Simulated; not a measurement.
# Sn3Li, a composed functional: a self-consistent calculation at fixed positions

Program: an electronic-structure code (development build), plane waves with its own PAW datasets. The cell is a known structure type with other elements put in, then strained and with its atoms displaced. It was generated, and needn't be a real material.

## Input

Lengths are in Å, energies in eV and positions fractional. Keys for the starting density, mixing and convergence are left out.

```yaml
crystal:
  lattice:
    - [4.39227, 0.062132, 0.025795]
    - [0.062132, 4.309903, 0.050513]
    - [0.025795, 0.050513, 4.436631]
  atoms:
    - { symbol: Sn, position: [0.984668, 0.479005, 0.504159] }
    - { symbol: Sn, position: [0.472143, 0.043528, 0.490588] }
    - { symbol: Sn, position: [0.511099, 0.511696, 0.98375] }
    - { symbol: Li, position: [0.984445, 0.028917, 0.991546] }
kpoints:
  mp_grid: { grid: [3, 3, 3], shift: [0, 0, 0] }
magnetization:
  spin_polarized: false
scf:
  occupations: { method: gaussian, width: 0.0266 }
hamiltonian:
  pseudopotentials: { kind: paw }
  xc: { preset: r2scan0, exx: 0.23 }
basis:
  ecutwfc: 500
```

## Result

The hybrid ran on the mesh above. Its free energy and density were then corrected to a 4×4×4 mesh, by adding the change that an r2SCAN run showed between the two meshes.

- Free energy: -18320.2787 eV per cell, -4580.0697 eV per atom (its zero depends on the PAW datasets)
- Valence electrons: 45
- k-points at the start of the run: 14
- Spin: not polarised

Electrons near each atom are the smooth valence density's integral over a sphere (radii in Å: Sn 1.40, Li 1.40). The spheres may overlap, only waves up to 11 Å⁻¹ are summed, and the values aren't ionic charges.

| Atom | Electrons |
|---|---|
| Sn 1 | 12.34 |
| Sn 2 | 12.33 |
| Sn 3 | 12.31 |
| Li 4 | 2.64 |

Long-wave Fourier components of the smooth valence density, as its integral over the cell times exp(-iG·r), in electrons:

| h k l | d, Å | Re | Im |
|---|---|---|---|
| 0 0 1 | 4.436 | -8.39 | 0.84 |
| 1 0 0 | 4.391 | -8.18 | 0.12 |
| 0 1 0 | 4.308 | -8.57 | -3.80 |
| 1 0 1 | 3.138 | -6.87 | 1.38 |
| 0 1 1 | 3.126 | -6.49 | 2.19 |
| 1 1 0 | 3.119 | -6.47 | -2.45 |
| 1 0 -1 | 3.103 | -6.45 | 1.47 |
| 0 1 -1 | 3.055 | -6.09 | 5.00 |
| 1 -1 0 | 3.032 | -5.72 | -2.72 |
| 1 1 1 | 2.582 | 22.7 | 0.80 |
| 1 1 -1 | 2.523 | 21.7 | -1.25 |
| 1 -1 -1 | 2.513 | 21.6 | 2.23 |
| 1 -1 1 | 2.494 | 21.0 | 4.13 |
| 0 0 2 | 2.218 | 19.1 | 1.76 |

This state isn't known to be the ground state.
